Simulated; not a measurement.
# K2CdSe2O6, r2SCAN: a self-consistent calculation at fixed positions

Program: an electronic-structure code (development build), plane waves with its own PAW datasets. The cell is a known structure type with other elements put in, then strained and with its atoms displaced. It was generated, and needn't be a real material.

## Input

Lengths are in Å, energies in eV and positions fractional. Keys for the starting density, mixing and convergence are left out.

```yaml
crystal:
  lattice:
    - [5.460366, 0.010382, -0.030622]
    - [-2.721192, 4.721569, -0.005789]
    - [-2.763634, 1.541396, 6.517434]
  atoms:
    - { symbol: K, position: [0.795745, 0.206038, 0.406105] }
    - { symbol: K, position: [0.197713, 0.802835, 0.591642] }
    - { symbol: Cd, position: [0.017025, 0.005675, 0.998215] }
    - { symbol: Se, position: [0.632921, 0.372332, 0.886209] }
    - { symbol: Se, position: [0.371027, 0.633961, 0.11441] }
    - { symbol: O, position: [0.763597, 0.271153, 0.779693] }
    - { symbol: O, position: [0.761315, 0.721945, 0.79186] }
    - { symbol: O, position: [0.275089, 0.23059, 0.797118] }
    - { symbol: O, position: [0.260928, 0.739269, 0.208821] }
    - { symbol: O, position: [0.719437, 0.750218, 0.195935] }
    - { symbol: O, position: [0.24747, 0.287155, 0.214742] }
kpoints:
  mp_grid: { grid: [4, 4, 3], shift: [0.5, 0.5, 0.0] }
magnetization:
  spin_polarized: false
scf:
  occupations: { method: cold, width: 0.065 }
  lower_state_search: "off"
hamiltonian:
  pseudopotentials: { kind: paw }
  xc: r2scan
basis:
  ecutwfc: 500
```

## Result

- Free energy: -25717.5401 eV per cell, -2337.9582 eV per atom (its zero depends on the PAW datasets)
- Energy extrapolated to zero smearing: -25717.5401 eV per cell
- Valence electrons: 106
- k-points at the start of the run: 24
- Spin: not polarised

Electrons near each atom are the smooth valence density's integral over a sphere (radii in Å: K 1.40, Cd 1.40, Se 1.40, O 0.95). The spheres may overlap, only waves up to 11 Å⁻¹ are summed, and the values aren't ionic charges.

| Atom | Electrons |
|---|---|
| K 1 | 7.83 |
| K 2 | 7.83 |
| Cd 3 | 19.07 |
| Se 4 | 17.78 |
| Se 5 | 18.78 |
| O 6 | 5.92 |
| O 7 | 5.90 |
| O 8 | 5.89 |
| O 9 | 6.21 |
| O 10 | 5.93 |
| O 11 | 5.91 |

Long-wave Fourier components of the smooth valence density, as its integral over the cell times exp(-iG·r), in electrons:

| h k l | d, Å | Re | Im |
|---|---|---|---|
| 0 0 1 | 6.509 | 35.8 | 0.18 |
| 0 1 0 | 4.603 | 0.18 | -0.22 |
| 1 -1 -1 | 4.594 | 0.36 | -1.02 |
| 1 0 0 | 4.588 | 1.48 | -1.51 |
| 1 0 -1 | 4.285 | 15.2 | -3.23 |
| 1 -1 0 | 4.241 | 13.5 | -1.62 |
| 0 1 1 | 4.239 | 14.8 | 1.25 |
| 0 1 -1 | 3.411 | -14.9 | -0.11 |
| 1 -1 -2 | 3.402 | -16.0 | -2.10 |
| 1 0 1 | 3.375 | -15.2 | 0.17 |
| 0 0 2 | 3.254 | -2.91 | -0.25 |
| 1 0 -2 | 3.034 | 40.4 | -2.21 |
| 1 -1 1 | 3.001 | 43.7 | -0.36 |
| 0 1 2 | 2.998 | 43.6 | 0.23 |

This state isn't known to be the ground state.
